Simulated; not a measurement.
# CrAl8N9, r2SCAN: a self-consistent calculation at fixed positions

Program: an electronic-structure code (development build), plane waves with its own PAW datasets. The cell is a slab in vacuum. It was generated, and needn't be a real material.

## Input

Lengths are in Å, energies in eV and positions fractional. Keys for the starting density, mixing and convergence are left out.

```yaml
crystal:
  lattice:
    - [9.44146784, 0.0, 0.0]
    - [-4.72073392, 8.176551, 0.0]
    - [0.0, 0.0, 12.0]
  atoms:
    - { symbol: Cr, position: [0.0, 0.0, 0.5], spin: 1.0 }
    - { symbol: Al, position: [0.0, 0.333333333, 0.5] }
    - { symbol: Al, position: [0.0, 0.666666667, 0.5] }
    - { symbol: Al, position: [0.333333333, 0.0, 0.5] }
    - { symbol: Al, position: [0.333333333, 0.333333333, 0.5] }
    - { symbol: Al, position: [0.333333333, 0.666666667, 0.5] }
    - { symbol: Al, position: [0.666666667, 0.0, 0.5] }
    - { symbol: Al, position: [0.666666667, 0.333333333, 0.5] }
    - { symbol: Al, position: [0.666666667, 0.666666667, 0.5] }
    - { symbol: "N", position: [0.111111111, 0.222222222, 0.5] }
    - { symbol: "N", position: [0.111111111, 0.555555556, 0.5] }
    - { symbol: "N", position: [0.111111111, 0.888888889, 0.5] }
    - { symbol: "N", position: [0.444444444, 0.222222222, 0.5] }
    - { symbol: "N", position: [0.444444444, 0.555555556, 0.5] }
    - { symbol: "N", position: [0.444444444, 0.888888889, 0.5] }
    - { symbol: "N", position: [0.777777778, 0.222222222, 0.5] }
    - { symbol: "N", position: [0.777777778, 0.555555556, 0.5] }
    - { symbol: "N", position: [0.777777778, 0.888888889, 0.5] }
kpoints:
  mp_grid: { grid: [3, 3, 1], shift: [0.0, 0.0, 0.0] }
magnetization:
  spin_polarized: true
scf:
  occupations: { method: fermi_dirac }
hamiltonian:
  pseudopotentials: { kind: paw }
  xc: r2scan
basis:
  ecutwfc: 500
total_charge: 2
```

## Result

- Free energy: -11179.1505 eV per cell, -621.0639 eV per atom (its zero depends on the PAW datasets)
- Energy extrapolated to zero smearing: -11179.0911 eV per cell
- Valence electrons: 81
- k-points at the start of the run: 3
- Spin: collinear
- Total spin moment of the cell: about 1.1 μB

Electrons near each atom are the smooth valence density's integral over a sphere (radii in Å: Cr 1.40, Al 1.40, N 1.02). The spheres may overlap, only waves up to 11 Å⁻¹ are summed, and the values aren't ionic charges. The spin moments are the program's own, from other spheres that don't overlap.

| Atom | Electrons | Spin moment, μB |
|---|---|---|
| Cr 1 | 14.13 | 1.46 |
| Al 2 | 3.21 | 0.00 |
| Al 3 | 3.21 | 0.00 |
| Al 4 | 3.21 | 0.00 |
| Al 5 | 3.21 | 0.00 |
| Al 6 | 3.25 | 0.00 |
| Al 7 | 3.21 | 0.00 |
| Al 8 | 3.21 | 0.00 |
| Al 9 | 3.21 | 0.00 |
| N 10 | 5.07 | -0.17 |
| N 11 | 5.10 | -0.05 |
| N 12 | 5.07 | -0.17 |
| N 13 | 5.10 | -0.02 |
| N 14 | 5.10 | -0.05 |
| N 15 | 5.10 | -0.05 |
| N 16 | 5.10 | -0.02 |
| N 17 | 5.10 | -0.02 |
| N 18 | 5.07 | -0.17 |

Long-wave Fourier components of the smooth valence density, as its integral over the cell times exp(-iG·r), in electrons:

| h k l | d, Å | Re | Im |
|---|---|---|---|
| 0 0 1 | 12.000 | -77.8 | 0.00 |
| 1 0 0 | 8.177 | 10.4 | 0.09 |
| 1 -1 0 | 8.177 | 10.4 | -0.09 |
| 0 1 0 | 8.177 | 10.4 | -0.09 |
| 1 0 1 | 6.757 | -10.3 | -0.08 |
| 1 0 -1 | 6.757 | -10.3 | -0.08 |
| 1 -1 1 | 6.757 | -10.3 | 0.08 |
| 1 -1 -1 | 6.757 | -10.3 | 0.08 |
| 0 1 1 | 6.757 | -10.3 | 0.08 |
| 0 1 -1 | 6.757 | -10.3 | 0.08 |
| 0 0 2 | 6.000 | 69.2 | 0.00 |
| 0 1 2 | 4.837 | 9.86 | -0.05 |
| 0 1 -2 | 4.837 | 9.86 | -0.05 |
| 1 0 2 | 4.837 | 9.86 | 0.05 |

This state isn't known to be the ground state.
